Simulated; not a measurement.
# Te2Cu3O6Br2Se, PBE: a self-consistent calculation at fixed positions

Program: an electronic-structure code (development build), plane waves with its own PAW datasets. The cell is a crystal's, with a point defect. It was generated, and needn't be a real material.

## Input

Lengths are in Å, energies in eV and positions fractional. Keys for the starting density, mixing and convergence are left out.

```yaml
crystal:
  lattice:
    - [-8.26561, 0.222051, -0.048578]
    - [-1.292353, -3.13805, 4.473291]
    - [-1.462363, 3.249152, 4.498482]
  atoms:
    - { symbol: Te, position: [0.768513, 0.65019, 0.660278] }
    - { symbol: Te, position: [0.23483, 0.330952, 0.35193] }
    - { symbol: Cu, position: [0.643333, 0.083634, 0.082621] }
    - { symbol: Cu, position: [0.36126, 0.911702, 0.911958] }
    - { symbol: O, position: [0.63394, 0.374257, 0.779355] }
    - { symbol: O, position: [0.360159, 0.219615, 0.605387] }
    - { symbol: O, position: [0.375459, 0.586953, 0.239142] }
    - { symbol: O, position: [0.636422, 0.775617, 0.397218] }
    - { symbol: Cu, position: [0.500466, 0.50619, 0.506406] }
    - { symbol: O, position: [0.371154, 0.123984, 0.146501] }
    - { symbol: O, position: [0.615701, 0.865098, 0.870892] }
    - { symbol: Br, position: [0.860277, 0.204478, 0.233007] }
    - { symbol: Br, position: [0.135554, 0.795014, 0.777704] }
    - { symbol: Se, position: [0.148941, 0.846613, 0.300665] }
kpoints:
  mp_grid: { grid: [3, 4, 4], shift: [0.0, 0.0, 0.5] }
magnetization:
  spin_polarized: false
scf:
  occupations: { method: fermi_dirac }
  lower_state_search: "off"
hamiltonian:
  pseudopotentials: { kind: paw }
  xc: pbe
basis:
  ecutwfc: 420
```

## Result

- Free energy: -48265.9894 eV per cell, -3447.5707 eV per atom (its zero depends on the PAW datasets)
- Energy extrapolated to zero smearing: -48265.8977 eV per cell
- Valence electrons: 155
- k-points at the start of the run: 24
- Spin: not polarised

Electrons near each atom are the smooth valence density's integral over a sphere (radii in Å: Te 1.40, Cu 1.40, O 0.95, Br 1.40, Se 1.40). The spheres may overlap, only waves up to 11 Å⁻¹ are summed, and the values aren't ionic charges.

| Atom | Electrons |
|---|---|
| Te 1 | 14.40 |
| Te 2 | 14.83 |
| Cu 3 | 18.75 |
| Cu 4 | 18.86 |
| O 5 | 5.72 |
| O 6 | 5.77 |
| O 7 | 5.78 |
| O 8 | 5.72 |
| Cu 9 | 19.01 |
| O 10 | 5.66 |
| O 11 | 5.61 |
| Br 12 | 6.06 |
| Br 13 | 6.10 |
| Se 14 | 14.98 |

Long-wave Fourier components of the smooth valence density, as its integral over the cell times exp(-iG·r), in electrons:

| h k l | d, Å | Re | Im |
|---|---|---|---|
| 1 0 0 | 7.909 | -44.9 | -11.7 |
| 0 0 1 | 5.223 | -5.17 | -11.7 |
| 0 1 0 | 5.182 | 10.3 | 10.7 |
| 1 0 1 | 4.844 | -23.1 | -3.22 |
| 1 1 0 | 4.609 | 2.65 | -1.31 |
| 1 1 1 | 4.502 | 11.1 | -10.7 |
| 0 1 1 | 4.494 | 31.4 | -10.8 |
| 1 -1 0 | 4.104 | 2.28 | -12.0 |
| 1 0 -1 | 3.995 | 12.2 | 12.4 |
| 2 0 0 | 3.954 | -19.1 | -11.5 |
| 2 0 1 | 3.523 | -18.6 | 6.31 |
| 2 1 1 | 3.511 | -17.4 | -5.21 |
| 1 -1 -1 | 3.499 | -71.2 | 1.72 |
| 2 1 0 | 3.354 | -4.98 | -6.70 |

This state isn't known to be the ground state.
